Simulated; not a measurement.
# FeBaO3, PBE with spin-orbit coupling: a self-consistent calculation at fixed positions

Program: an electronic-structure code (development build), plane waves with its own PAW datasets. The cell is a known structure type with other elements put in, at an estimated volume. It was generated, and needn't be a real material.

## Input

Lengths are in Å, energies in eV and positions fractional. Keys for the starting density, mixing and convergence are left out.

```yaml
crystal:
  lattice:
    - [3.884172, 0.0, 0.0]
    - [0.0, 3.884172, 0.0]
    - [0.0, 0.0, 3.884172]
  atoms:
    - { symbol: Fe, position: [0.0, 0.0, 0.0], spin: 4, spin_axis: [0.0, 0.0, 1.0] }
    - { symbol: Ba, position: [0.5, 0.5, 0.5] }
    - { symbol: O, position: [0.5, 0.0, 0.0] }
    - { symbol: O, position: [0.0, 0.5, 0.0] }
    - { symbol: O, position: [0.0, 0.0, 0.5] }
kpoints:
  mp_grid: { grid: [5, 5, 5], shift: [0.0, 0.0, 0.0] }
magnetization:
  noncollinear: true
  spin_orbit: true
scf:
  occupations: { method: cold, width: 0.0262 }
hamiltonian:
  pseudopotentials: { kind: paw_fr }
  xc: pbe
basis:
  ecutwfc: 420
```

## Result

- Free energy: -12139.3133 eV per cell, -2427.8627 eV per atom (its zero depends on the PAW datasets)
- Energy extrapolated to zero smearing: -12139.3131 eV per cell
- Valence electrons: 44
- k-points at the start of the run: 18
- Spin: spinor wavefunctions
- Total spin moment of the cell: about (0.0, 0.0, 3.7) μB

Electrons near each atom are the smooth valence density's integral over a sphere (radii in Å: Fe 1.40, Ba 1.40, O 0.95). The spheres may overlap, only waves up to 11 Å⁻¹ are summed, and the values aren't ionic charges. The spin moments are the program's own, under a smooth weight round each atom that overlaps its neighbours', so an atom can show some of a neighbour's spin and they needn't add up to the total.

| Atom | Electrons | Spin moment (x, y, z), μB |
|---|---|---|
| Fe 1 | 16.50 | 0.00, 0.00, 2.93 |
| Ba 2 | 7.50 | 0.00, 0.00, 0.02 |
| O 3 | 5.67 | 0.00, 0.00, 0.46 |
| O 4 | 5.67 | 0.00, 0.00, 0.46 |
| O 5 | 5.67 | 0.00, 0.00, 0.46 |

Long-wave Fourier components of the smooth valence density, as its integral over the cell times exp(-iG·r), in electrons:

| h k l | d, Å | Re | Im |
|---|---|---|---|
| 0 0 1 | 3.884 | 12.6 | 0.00 |
| 0 1 0 | 3.884 | 12.6 | 0.00 |
| 1 0 0 | 3.884 | 12.6 | 0.00 |
| 0 1 1 | 2.747 | 9.28 | 0.00 |
| 0 1 -1 | 2.747 | 9.28 | 0.00 |
| 1 0 1 | 2.747 | 9.28 | 0.00 |
| 1 0 -1 | 2.747 | 9.28 | 0.00 |
| 1 1 0 | 2.747 | 9.28 | 0.00 |
| 1 -1 0 | 2.747 | 9.28 | 0.00 |
| 1 1 1 | 2.243 | -2.86 | 0.00 |
| 1 1 -1 | 2.243 | -2.86 | 0.00 |
| 1 -1 1 | 2.243 | -2.86 | 0.00 |
| 1 -1 -1 | 2.243 | -2.86 | 0.00 |
| 0 0 2 | 1.942 | 17.5 | 0.00 |

A later search on this cell and these settings reached a state 1.7 meV per atom lower, so the state above isn't the ground state.
